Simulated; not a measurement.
# NaBr6YCs2, a composed functional: a self-consistent calculation at fixed positions

Program: an electronic-structure code (development build), plane waves with its own PAW datasets. The cell matches entry 4344488 of the Crystallography Open Database, at 0.982 times its volume per atom.

## Input

Lengths are in Å, energies in eV and positions fractional. Keys for the starting density, mixing and convergence are left out.

```yaml
crystal:
  lattice:
    - [0.0, 5.618053, 5.618053]
    - [5.618053, 0.0, 5.618053]
    - [5.618053, 5.618053, 0.0]
  atoms:
    - { symbol: Na, position: [0.5, 0.5, 0.5] }
    - { symbol: Br, position: [0.7554, 0.2446, 0.2446] }
    - { symbol: Br, position: [0.2446, 0.7554, 0.2446] }
    - { symbol: Br, position: [0.2446, 0.7554, 0.7554] }
    - { symbol: Br, position: [0.7554, 0.2446, 0.7554] }
    - { symbol: Br, position: [0.2446, 0.2446, 0.7554] }
    - { symbol: Br, position: [0.7554, 0.7554, 0.2446] }
    - { symbol: "Y", position: [0.0, 0.0, 0.0] }
    - { symbol: Cs, position: [0.25, 0.25, 0.25] }
    - { symbol: Cs, position: [0.75, 0.75, 0.75] }
kpoints:
  mp_grid: { grid: [3, 3, 3], shift: [0.0, 0.0, 0.0] }
magnetization:
  spin_polarized: false
scf:
  occupations: { method: methfessel_paxton, width: 0.0995 }
  lower_state_search: "off"
hamiltonian:
  pseudopotentials: { kind: paw }
  xc: { exchange: b88, correlation: lyp }
basis:
  ecutwfc: 420
```

## Result

- Free energy: -33517.1723 eV per cell, -3351.7172 eV per atom (its zero depends on the PAW datasets)
- Energy extrapolated to zero smearing: -33517.1723 eV per cell
- Valence electrons: 80
- k-points at the start of the run: 4
- Spin: not polarised

Electrons near each atom are the smooth valence density's integral over a sphere (radii in Å: Na 1.40, Br 1.40, Y 1.40, Cs 1.40). The spheres may overlap, only waves up to 11 Å⁻¹ are summed, and the values aren't ionic charges.

| Atom | Electrons |
|---|---|
| Na 1 | 8.28 |
| Br 2 | 6.14 |
| Br 3 | 6.14 |
| Br 4 | 6.14 |
| Br 5 | 6.14 |
| Br 6 | 6.14 |
| Br 7 | 6.14 |
| Y 8 | 8.85 |
| Cs 9 | 6.66 |
| Cs 10 | 6.66 |

Long-wave Fourier components of the smooth valence density, as its integral over the cell times exp(-iG·r), in electrons:

| h k l | d, Å | Re | Im |
|---|---|---|---|
| 0 0 1 | 6.487 | 1.94 | 0.00 |
| 0 1 0 | 6.487 | 1.94 | 0.00 |
| 1 0 0 | 6.487 | 1.94 | 0.00 |
| 1 1 1 | 6.487 | 1.94 | 0.00 |
| 0 1 1 | 5.618 | 14.9 | 0.00 |
| 1 0 1 | 5.618 | 14.9 | 0.00 |
| 1 1 0 | 5.618 | 14.9 | 0.00 |
| 1 2 1 | 3.973 | 14.6 | 0.00 |
| 2 1 1 | 3.973 | 14.6 | 0.00 |
| 0 1 -1 | 3.973 | 14.6 | 0.00 |
| 1 0 -1 | 3.973 | 14.6 | 0.00 |
| 1 1 2 | 3.973 | 14.6 | 0.00 |
| 1 -1 0 | 3.973 | 14.6 | 0.00 |
| 0 1 2 | 3.388 | -1.29 | 0.00 |

This state isn't known to be the ground state.
